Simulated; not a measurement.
# Cs2Cl6Pt, BLYP: a self-consistent calculation at fixed positions

Program: an electronic-structure code (development build), plane waves with its own PAW datasets. The cell is a known structure type with other elements put in, at an estimated volume. It was generated, and needn't be a real material.

## Input

Lengths are in Å, energies in eV and positions fractional. Keys for the starting density, mixing and convergence are left out.

```yaml
crystal:
  lattice:
    - [0.0, 5.013796, 5.013796]
    - [5.013796, 0.0, 5.013796]
    - [5.013796, 5.013796, 0.0]
  atoms:
    - { symbol: Cs, position: [0.25, 0.25, 0.25] }
    - { symbol: Cs, position: [0.75, 0.75, 0.75] }
    - { symbol: Cl, position: [0.2392, 0.2392, 0.7608] }
    - { symbol: Cl, position: [0.7608, 0.7608, 0.2392] }
    - { symbol: Cl, position: [0.7608, 0.2392, 0.2392] }
    - { symbol: Cl, position: [0.2392, 0.7608, 0.7608] }
    - { symbol: Cl, position: [0.2392, 0.7608, 0.2392] }
    - { symbol: Cl, position: [0.7608, 0.2392, 0.7608] }
    - { symbol: Pt, position: [0.0, 0.0, 0.0] }
kpoints:
  mp_grid: { grid: [3, 3, 3], shift: [0.0, 0.0, 0.0] }
magnetization:
  spin_polarized: false
scf:
  occupations: { method: fermi_dirac }
  lower_state_search: "off"
hamiltonian:
  pseudopotentials: { kind: paw }
  xc: blyp
basis:
  ecutwfc: 420
```

## Result

- Free energy: -30446.4709 eV per cell, -3382.9412 eV per atom (its zero depends on the PAW datasets)
- Energy extrapolated to zero smearing: -30446.4707 eV per cell
- Valence electrons: 78
- k-points at the start of the run: 4
- Spin: not polarised

Electrons near each atom are the smooth valence density's integral over a sphere (radii in Å: Cs 1.40, Cl 1.28, Pt 1.40). The spheres may overlap, only waves up to 11 Å⁻¹ are summed, and the values aren't ionic charges.

| Atom | Electrons |
|---|---|
| Cs 1 | 6.70 |
| Cs 2 | 6.70 |
| Cl 3 | 6.20 |
| Cl 4 | 6.20 |
| Cl 5 | 6.20 |
| Cl 6 | 6.20 |
| Cl 7 | 6.20 |
| Cl 8 | 6.20 |
| Pt 9 | 16.91 |

Long-wave Fourier components of the smooth valence density, as its integral over the cell times exp(-iG·r), in electrons:

| h k l | d, Å | Re | Im |
|---|---|---|---|
| 0 0 1 | 5.789 | 17.7 | 0.00 |
| 0 1 0 | 5.789 | 17.7 | 0.00 |
| 1 0 0 | 5.789 | 17.7 | 0.00 |
| 1 1 1 | 5.789 | 17.7 | 0.00 |
| 0 1 1 | 5.014 | 13.9 | 0.00 |
| 1 0 1 | 5.014 | 13.9 | 0.00 |
| 1 1 0 | 5.014 | 13.9 | 0.00 |
| 0 1 -1 | 3.545 | 11.6 | 0.00 |
| 1 0 -1 | 3.545 | 11.6 | 0.00 |
| 1 1 2 | 3.545 | 11.6 | 0.00 |
| 1 -1 0 | 3.545 | 11.6 | 0.00 |
| 1 2 1 | 3.545 | 11.6 | 0.00 |
| 2 1 1 | 3.545 | 11.6 | 0.00 |
| 0 1 2 | 3.023 | 10.3 | 0.00 |

This state isn't known to be the ground state.
